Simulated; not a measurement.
# Sn4Zr2, LDA with spin-orbit coupling: a self-consistent calculation at fixed positions

Program: an electronic-structure code (development build), plane waves with its own PAW datasets. The cell is a known structure type with other elements put in, then strained and with its atoms displaced. It was generated, and needn't be a real material.

## Input

Lengths are in Å, energies in eV and positions fractional. Keys for the starting density, mixing and convergence are left out.

```yaml
crystal:
  lattice:
    - [4.203685, 0.074085, -0.10952]
    - [1.955453, -8.100759, -0.109885]
    - [0.108691, -0.027686, -4.056025]
  atoms:
    - { symbol: Sn, position: [0.756235, 0.503537, 0.805554] }
    - { symbol: Sn, position: [0.264756, 0.490606, 0.309073] }
    - { symbol: Zr, position: [0.08512, 0.806848, 0.708869] }
    - { symbol: Zr, position: [0.905889, 0.241962, 0.271232] }
    - { symbol: Sn, position: [0.461873, 0.140388, 0.732165] }
    - { symbol: Sn, position: [0.590366, 0.89925, 0.290252] }
kpoints:
  mp_grid: { grid: [5, 3, 5], shift: [0.5, 0.5, 0.5] }
magnetization:
  noncollinear: true
  spin_orbit: true
scf:
  occupations: { method: fermi_dirac, width: 0.0558 }
hamiltonian:
  pseudopotentials: { kind: paw_fr }
  xc: lda
basis:
  ecutwfc: 420
```

## Result

- Free energy: -31684.6753 eV per cell, -5280.7792 eV per atom (its zero depends on the PAW datasets)
- Energy extrapolated to zero smearing: -31684.6651 eV per cell
- Valence electrons: 80
- k-points at the start of the run: 38
- Spin: spinor wavefunctions, with every site's spin moment under 0.01 μB

Electrons near each atom are the smooth valence density's integral over a sphere (radii in Å: Sn 1.40, Zr 1.40). The spheres may overlap, only waves up to 11 Å⁻¹ are summed, and the values aren't ionic charges.

| Atom | Electrons |
|---|---|
| Sn 1 | 12.46 |
| Sn 2 | 12.48 |
| Zr 3 | 9.99 |
| Zr 4 | 10.12 |
| Sn 5 | 12.48 |
| Sn 6 | 12.51 |

Long-wave Fourier components of the smooth valence density, as its integral over the cell times exp(-iG·r), in electrons:

| h k l | d, Å | Re | Im |
|---|---|---|---|
| 0 1 0 | 8.133 | -2.86 | -3.44 |
| 1 0 0 | 4.100 | -5.57 | 3.55 |
| 0 2 0 | 4.067 | 7.40 | 4.87 |
| 0 0 1 | 4.051 | -7.00 | 0.07 |
| 1 1 0 | 4.029 | -7.66 | 4.01 |
| 0 1 1 | 3.648 | -4.73 | -0.51 |
| 0 1 -1 | 3.605 | -1.52 | -1.68 |
| 1 -1 0 | 3.379 | -10.6 | -0.65 |
| 1 2 0 | 3.262 | -13.2 | 5.11 |
| 1 0 1 | 2.954 | -1.93 | 4.93 |
| 1 1 1 | 2.938 | 2.46 | -4.88 |
| 0 2 1 | 2.892 | 13.5 | -4.59 |
| 0 2 -1 | 2.849 | -10.8 | -0.05 |
| 1 0 -1 | 2.815 | 3.97 | 5.09 |

This state isn't known to be the ground state.
